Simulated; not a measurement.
# Cu3O7PrBa2, PBE: a self-consistent calculation at fixed positions

Program: an electronic-structure code (development build), plane waves with its own PAW datasets. The cell is strained, with displaced atoms. It was generated, and needn't be a real material.

## Input

Lengths are in Å, energies in eV and positions fractional. Keys for the starting density, mixing and convergence are left out.

```yaml
crystal:
  lattice:
    - [3.983861, -0.002273, -0.002653]
    - [-0.002311, 4.050034, 0.035982]
    - [-0.00804, 0.10727, 11.979623]
  atoms:
    - { symbol: Cu, position: [0.980105, 0.956237, 0.007761] }
    - { symbol: O, position: [0.011466, 0.496773, 0.997287] }
    - { symbol: O, position: [0.480396, 0.025516, 0.391429] }
    - { symbol: O, position: [0.501498, 0.025583, 0.625908] }
    - { symbol: O, position: [0.981705, 0.547119, 0.368941] }
    - { symbol: O, position: [0.994092, 0.473148, 0.629027] }
    - { symbol: Pr, position: [0.459632, 0.48013, 0.495542] }
    - { symbol: Ba, position: [0.497924, 0.522567, 0.168053] }
    - { symbol: Ba, position: [0.529538, 0.515951, 0.813843] }
    - { symbol: Cu, position: [0.995299, 0.979006, 0.348173] }
    - { symbol: Cu, position: [0.041494, 0.958812, 0.650184] }
    - { symbol: O, position: [0.050421, 0.000548, 0.19113] }
    - { symbol: O, position: [0.014495, 0.982928, 0.830639] }
kpoints:
  mp_grid: { grid: [5, 5, 2], shift: [0.0, 0.5, 0.0] }
magnetization:
  spin_polarized: false
scf:
  occupations: { method: fermi_dirac }
  lower_state_search: "off"
hamiltonian:
  pseudopotentials: { kind: paw }
  xc: pbe
basis:
  ecutwfc: 420
```

## Result

- Free energy: -42685.6227 eV per cell, -3283.5094 eV per atom (its zero depends on the PAW datasets)
- Energy extrapolated to zero smearing: -42685.4158 eV per cell
- Valence electrons: 132
- k-points at the start of the run: 26
- Spin: not polarised

Electrons near each atom are the smooth valence density's integral over a sphere (radii in Å: Cu 1.40, O 0.95, Pr 1.40, Ba 1.40). The spheres may overlap, only waves up to 11 Å⁻¹ are summed, and the values aren't ionic charges.

| Atom | Electrons |
|---|---|
| Cu 1 | 18.56 |
| O 2 | 5.57 |
| O 3 | 5.63 |
| O 4 | 5.61 |
| O 5 | 5.64 |
| O 6 | 5.59 |
| Pr 7 | 10.41 |
| Ba 8 | 7.38 |
| Ba 9 | 7.37 |
| Cu 10 | 19.29 |
| Cu 11 | 18.86 |
| O 12 | 5.59 |
| O 13 | 5.54 |

Long-wave Fourier components of the smooth valence density, as the integral over the cell of the density times exp(-iG·r), in electrons:

| h k l | d, Å | Re | Im |
|---|---|---|---|
| 0 0 1 | 11.978 | -13.0 | -0.68 |
| 0 0 2 | 5.989 | 6.18 | -1.19 |
| 0 1 0 | 4.050 | 34.0 | 10.3 |
| 0 0 3 | 3.993 | 37.9 | -2.79 |
| 1 0 0 | 3.984 | 45.0 | -4.98 |
| 0 1 1 | 3.857 | -1.31 | 1.85 |
| 0 1 -1 | 3.816 | -1.38 | 4.41 |
| 1 0 -1 | 3.782 | 8.70 | 6.73 |
| 1 0 1 | 3.779 | 12.0 | 3.29 |
| 0 1 2 | 3.383 | -6.07 | -0.01 |
| 0 1 -2 | 3.327 | -5.63 | 0.57 |
| 1 0 -2 | 3.319 | 6.32 | 1.25 |
| 1 0 2 | 3.315 | -3.30 | 2.07 |
| 0 0 4 | 2.994 | -19.6 | -0.64 |

This state isn't known to be the ground state. Spin polarisation was switched off, and a magnetic state may lie much lower.
